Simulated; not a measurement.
# Ge8Rh8Lu8, a composed functional: a self-consistent calculation at fixed positions

Program: an electronic-structure code (development build), plane waves with its own PAW datasets. The cell is disordered. It was generated, and needn't be a real material.

## Input

Lengths are in Å, energies in eV and positions fractional. Keys for the starting density, mixing and convergence are left out.

```yaml
crystal:
  lattice:
    - [7.780785, 1.075512, -2.063002]
    - [1.696034, 7.896861, 0.14732]
    - [0.154551, 0.092997, 8.033994]
  atoms:
    - { symbol: Ge, position: [0.626006, 0.78008, 0.533042] }
    - { symbol: Ge, position: [0.613072, 0.404709, 0.807999] }
    - { symbol: Ge, position: [0.789772, 0.953477, 0.068517] }
    - { symbol: Ge, position: [0.994371, 0.682213, 0.552406] }
    - { symbol: Ge, position: [0.117397, 0.640741, 0.905458] }
    - { symbol: Ge, position: [0.216555, 0.043221, 0.743066] }
    - { symbol: Ge, position: [0.740987, 0.355566, 0.109588] }
    - { symbol: Ge, position: [0.093926, 0.029233, 0.972361] }
    - { symbol: Rh, position: [0.416059, 0.001024, 0.080674] }
    - { symbol: Rh, position: [0.036218, 0.035424, 0.256132] }
    - { symbol: Rh, position: [0.929311, 0.079475, 0.53308] }
    - { symbol: Rh, position: [0.384458, 0.73154, 0.920834] }
    - { symbol: Rh, position: [0.712099, 0.752802, 0.256152] }
    - { symbol: Rh, position: [0.52655, 0.999093, 0.730468] }
    - { symbol: Rh, position: [0.119485, 0.302536, 0.093056] }
    - { symbol: Rh, position: [0.871075, 0.922428, 0.78738] }
    - { symbol: Lu, position: [0.082713, 0.633298, 0.237341] }
    - { symbol: Lu, position: [0.505844, 0.521253, 0.300928] }
    - { symbol: Lu, position: [0.557548, 0.121475, 0.397974] }
    - { symbol: Lu, position: [0.84591, 0.433777, 0.620781] }
    - { symbol: Lu, position: [0.172747, 0.272283, 0.461918] }
    - { symbol: Lu, position: [0.757519, 0.656403, 0.92316] }
    - { symbol: Lu, position: [0.327234, 0.317077, 0.850347] }
    - { symbol: Lu, position: [0.294639, 0.770162, 0.548225] }
kpoints:
  mp_grid: { grid: [3, 3, 3], shift: [0.5, 0.5, 0.5] }
magnetization:
  spin_polarized: false
scf:
  occupations: { method: fermi_dirac }
  lower_state_search: "off"
hamiltonian:
  pseudopotentials: { kind: paw }
  xc: { exchange: { b88: 0.58, slater: 0.42 }, correlation: pbesol }
basis:
  ecutwfc: 420
```

## Result

- Free energy: -201906.0302 eV per cell, -8412.7513 eV per atom (its zero depends on the PAW datasets)
- Energy extrapolated to zero smearing: -201905.7259 eV per cell
- Valence electrons: 448
- k-points at the start of the run: 14
- Spin: not polarised

Electrons near each atom are the smooth valence density's integral over a sphere (radii in Å: Ge 1.40, Rh 1.40, Lu 1.40). The spheres may overlap, only waves up to 11 Å⁻¹ are summed, and the values aren't ionic charges.

| Atom | Electrons |
|---|---|
| Ge 1 | 13.27 |
| Ge 2 | 13.07 |
| Ge 3 | 13.08 |
| Ge 4 | 13.01 |
| Ge 5 | 13.18 |
| Ge 6 | 13.48 |
| Ge 7 | 12.89 |
| Ge 8 | 13.32 |
| Rh 9 | 16.26 |
| Rh 10 | 16.31 |
| Rh 11 | 16.31 |
| Rh 12 | 16.24 |
| Rh 13 | 16.34 |
| Rh 14 | 16.35 |
| Rh 15 | 16.19 |
| Rh 16 | 16.45 |
| Lu 17 | 23.06 |
| Lu 18 | 22.92 |
| Lu 19 | 22.90 |
| Lu 20 | 23.05 |
| Lu 21 | 22.98 |
| Lu 22 | 23.10 |
| Lu 23 | 23.03 |
| Lu 24 | 23.00 |

Long-wave Fourier components of the smooth valence density, as the integral over the cell of the density times exp(-iG·r), in electrons:

| h k l | d, Å | Re | Im |
|---|---|---|---|
| 0 0 1 | 7.757 | -0.98 | 9.76 |
| 0 1 0 | 7.582 | 10.0 | 21.0 |
| 1 0 0 | 7.415 | 10.0 | -4.98 |
| 1 1 0 | 6.543 | -27.3 | -13.3 |
| 1 0 -1 | 6.227 | -4.41 | 4.88 |
| 0 1 1 | 5.778 | -6.68 | 19.0 |
| 1 1 -1 | 5.343 | -23.1 | 12.4 |
| 0 1 -1 | 5.125 | -1.78 | 0.06 |
| 1 0 1 | 4.777 | 1.62 | -4.99 |
| 1 1 1 | 4.718 | 6.69 | -1.34 |
| 1 -1 0 | 4.574 | 25.5 | -10.4 |
| 1 -1 -1 | 4.413 | 8.77 | -7.82 |
| 1 2 0 | 3.974 | -16.3 | 21.5 |
| 2 1 0 | 3.901 | 10.5 | 2.98 |

This state isn't known to be the ground state.
